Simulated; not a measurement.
# PO5BaSn2, PBE: a self-consistent calculation at fixed positions

Program: an electronic-structure code (development build), plane waves with its own PAW datasets. The system is an isolated atom, molecule or cluster in a periodic box.

## Input

Lengths are in Å, energies in eV and positions fractional. Keys for the starting density, mixing and convergence are left out.

```yaml
crystal:
  lattice:
    - [14.284264, 0.0, 0.0]
    - [0.0, 14.669672, 0.0]
    - [0.0, 0.0, 13.489672]
  atoms:
    - { symbol: P, position: [0.555219772, 0.526363952, 0.443202101] }
    - { symbol: O, position: [0.551644355, 0.427347927, 0.446287751] }
    - { symbol: O, position: [0.538606714, 0.561072054, 0.53733688] }
    - { symbol: O, position: [0.491243707, 0.550825846, 0.367237496] }
    - { symbol: O, position: [0.653190844, 0.55432103, 0.417191025] }
    - { symbol: Ba, position: [0.346809156, 0.66230238, 0.372743558] }
    - { symbol: Sn, position: [0.552944673, 0.33769762, 0.558182993] }
    - { symbol: Sn, position: [0.45830777, 0.634740673, 0.620772484] }
    - { symbol: O, position: [0.472699336, 0.411750623, 0.632762504] }
kpoints:
  mp_grid: { grid: [1, 1, 1], shift: [0.0, 0.0, 0.0] }
magnetization:
  spin_polarized: true
scf:
  occupations: { method: fermi_dirac, width: 0.0115 }
hamiltonian:
  pseudopotentials: { kind: paw }
  xc: pbe
basis:
  ecutwfc: 420
```

## Result

- Free energy: -21585.2124 eV per cell, -2398.3569 eV per atom (its zero depends on the PAW datasets)
- Energy extrapolated to zero smearing: -21585.2120 eV per cell
- Valence electrons: 73
- k-points at the start of the run: 1
- Spin: collinear
- Total spin moment of the cell: about -1.0 μB

Electrons near each atom are the smooth valence density's integral over a sphere (radii in Å: P 1.39, O 0.95, Ba 1.40, Sn 1.40). The spheres may overlap, only waves up to 11 Å⁻¹ are summed, and the values aren't ionic charges. The spin moments are the program's own, from other spheres that don't overlap.

| Atom | Electrons | Spin moment, μB |
|---|---|---|
| P 1 | 12.08 | 0.00 |
| O 2 | 6.04 | -0.02 |
| O 3 | 6.12 | -0.03 |
| O 4 | 5.99 | 0.00 |
| O 5 | 5.84 | -0.09 |
| Ba 6 | 7.29 | -0.04 |
| Sn 7 | 12.57 | 0.00 |
| Sn 8 | 12.22 | -0.03 |
| O 9 | 5.56 | -0.03 |

Long-wave Fourier components of the smooth valence density, as its integral over the cell times exp(-iG·r), in electrons:

| h k l | d, Å | Re | Im |
|---|---|---|---|
| 0 1 0 | 14.670 | -53.3 | 7.06 |
| 1 0 0 | 14.284 | -62.6 | 2.51 |
| 0 0 1 | 13.490 | -57.9 | 2.59 |
| 1 1 0 | 10.234 | 56.0 | -7.65 |
| 1 -1 0 | 10.234 | 36.3 | -1.30 |
| 0 1 1 | 9.930 | 48.5 | -2.80 |
| 0 1 -1 | 9.930 | 36.5 | -2.98 |
| 1 0 1 | 9.807 | 49.9 | -10.8 |
| 1 0 -1 | 9.807 | 49.8 | 1.11 |
| 1 1 1 | 8.153 | -49.3 | 7.10 |
| 1 1 -1 | 8.153 | -38.8 | 4.52 |
| 1 -1 1 | 8.153 | -28.2 | 8.22 |
| 1 -1 -1 | 8.153 | -31.0 | 2.05 |
| 0 2 0 | 7.335 | 13.0 | -10.8 |

This state isn't known to be the ground state.
